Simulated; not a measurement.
# Ni2Hg2, r2SCAN +U with spin-orbit coupling: a self-consistent calculation at fixed positions

Program: an electronic-structure code (development build), plane waves with its own PAW datasets. The cell is strained, with displaced atoms. It was generated, and needn't be a real material.

## Input

Lengths are in Å, energies in eV and positions fractional. Keys for the starting density, mixing and convergence are left out.

```yaml
crystal:
  lattice:
    - [4.339221, -0.157592, -0.000144]
    - [-0.157592, 3.957697, 0.016303]
    - [-0.000107, 0.012131, 3.00398]
  atoms:
    - { symbol: Ni, position: [0.011221, 0.497845, 0.506092] }
    - { symbol: Ni, position: [0.484693, 0.008851, 0.504809] }
    - { symbol: Hg, position: [0.993136, 0.994171, 0.9958] }
    - { symbol: Hg, position: [0.50747, 0.497245, 0.007312] }
kpoints:
  mp_grid: { grid: [4, 5, 6], shift: [0.5, 0.0, 0.5] }
magnetization:
  noncollinear: true
  spin_orbit: true
scf:
  occupations: { method: gaussian, width: 0.0345 }
hamiltonian:
  pseudopotentials: { kind: paw_fr }
  xc: r2scan
  hubbard:
    projectors: all-electron-ortho-atomic
    sites: [{ species: Hg, l: d, u_eff: 2.38 }]
basis:
  ecutwfc: 500
```

## Result

- Free energy: -39291.4702 eV per cell, -9822.8675 eV per atom (its zero depends on the PAW datasets)
- Energy extrapolated to zero smearing: -39291.4691 eV per cell
- Valence electrons: 76
- k-points at the start of the run: 60
- Spin: spinor wavefunctions, with every site's spin moment under 0.01 μB

Electrons near each atom are the smooth valence density's integral over a sphere (radii in Å: Ni 1.38, Hg 1.40). The spheres may overlap, only waves up to 11 Å⁻¹ are summed, and the values aren't ionic charges.

| Atom | Electrons |
|---|---|
| Ni 1 | 18.06 |
| Ni 2 | 18.06 |
| Hg 3 | 19.14 |
| Hg 4 | 19.14 |

Eigenvalues of the Hubbard occupation matrices (spin and orbital together):

- Hg 3 5d: 0.98 0.98 0.99 0.99 0.99 0.99 1.00 1.00 1.00 1.00
- Hg 4 5d: 0.98 0.98 0.99 0.99 0.99 0.99 1.00 1.00 1.00 1.00

Long-wave Fourier components of the smooth valence density, as its integral over the cell times exp(-iG·r), in electrons:

| h k l | d, Å | Re | Im |
|---|---|---|---|
| 1 0 0 | 4.330 | 0.04 | -1.19 |
| 0 1 0 | 3.949 | -0.03 | -0.77 |
| 1 -1 0 | 3.035 | -2.11 | -1.66 |
| 0 0 1 | 3.004 | -2.37 | 0.70 |
| 1 1 0 | 2.813 | -2.88 | 0.81 |
| 1 0 1 | 2.469 | 0.07 | 3.82 |
| 1 0 -1 | 2.468 | -0.09 | 2.13 |
| 0 1 1 | 2.400 | 0.02 | 1.65 |
| 0 1 -1 | 2.381 | 0.01 | 0.40 |
| 2 0 0 | 2.165 | 39.5 | 0.50 |
| 1 -1 -1 | 2.141 | 39.2 | 1.18 |
| 1 -1 1 | 2.129 | 38.9 | -0.66 |
| 1 1 1 | 2.060 | 37.6 | -0.67 |
| 1 1 -1 | 2.047 | 37.5 | 1.12 |

This state isn't known to be the ground state.
